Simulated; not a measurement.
# Mg2F4, LDA: a self-consistent calculation at fixed positions

Program: an electronic-structure code (development build), plane waves with its own PAW datasets. The cell is a slab in vacuum. It was generated, and needn't be a real material.

## Input

Lengths are in Å, energies in eV and positions fractional. Keys for the starting density, mixing and convergence are left out.

```yaml
crystal:
  lattice:
    - [3.095342, 0.0, 0.0]
    - [0.098939, 4.587419, 0.0]
    - [0.0, 0.0, 20.64475901]
  atoms:
    - { symbol: Mg, position: [0.994762, 0.975699, 0.58827323] }
    - { symbol: Mg, position: [0.500391, 0.500267, 0.47629298] }
    - { symbol: F, position: [0.00822, 0.30361, 0.43532717] }
    - { symbol: F, position: [0.464933, 0.182703, 0.54562041] }
    - { symbol: F, position: [0.002258, 0.680411, 0.52242882] }
    - { symbol: F, position: [0.491057, 0.797617, 0.41172677] }
kpoints:
  mp_grid: { grid: [6, 4, 1], shift: [0.5, 0.5, 0.0] }
magnetization:
  spin_polarized: false
scf:
  occupations: { method: cold, width: 0.0114 }
  lower_state_search: "off"
hamiltonian:
  pseudopotentials: { kind: paw }
  xc: lda
efield:
  axis: 3
  dipole_correction: true
  amplitude: 0.269
basis:
  ecutwfc: 420
```

## Result

- Free energy: -6981.4098 eV per cell, -1163.5683 eV per atom (its zero depends on the PAW datasets)
- Energy extrapolated to zero smearing: -6981.4097 eV per cell
- Valence electrons: 48
- k-points at the start of the run: 12
- Spin: not polarised

Electrons near each atom are the smooth valence density's integral over a sphere (radii in Å: Mg 1.40, F 0.96). The spheres may overlap, only waves up to 11 Å⁻¹ are summed, and the values aren't ionic charges.

| Atom | Electrons |
|---|---|
| Mg 1 | 9.31 |
| Mg 2 | 10.01 |
| F 3 | 6.63 |
| F 4 | 6.71 |
| F 5 | 6.74 |
| F 6 | 6.49 |

Long-wave Fourier components of the smooth valence density, as its integral over the cell times exp(-iG·r), in electrons:

| h k l | d, Å | Re | Im |
|---|---|---|---|
| 0 0 1 | 20.645 | -44.1 | 0.07 |
| 0 0 2 | 10.322 | 33.5 | 0.03 |
| 0 0 3 | 6.882 | -19.5 | -0.23 |
| 0 0 4 | 5.161 | 5.86 | 0.28 |
| 0 1 0 | 4.587 | -0.43 | 1.25 |
| 0 1 1 | 4.478 | 2.71 | 4.79 |
| 0 1 -1 | 4.478 | 0.75 | -6.42 |
| 0 1 2 | 4.192 | -6.57 | -10.1 |
| 0 1 -2 | 4.192 | -3.66 | 9.63 |
| 0 0 5 | 4.129 | 4.44 | -0.08 |
| 0 1 3 | 3.817 | 10.4 | 13.1 |
| 0 1 -3 | 3.817 | 8.13 | -10.7 |
| 0 0 6 | 3.441 | -9.78 | -0.27 |
| 0 1 4 | 3.429 | -12.7 | -12.9 |

This state isn't known to be the ground state.
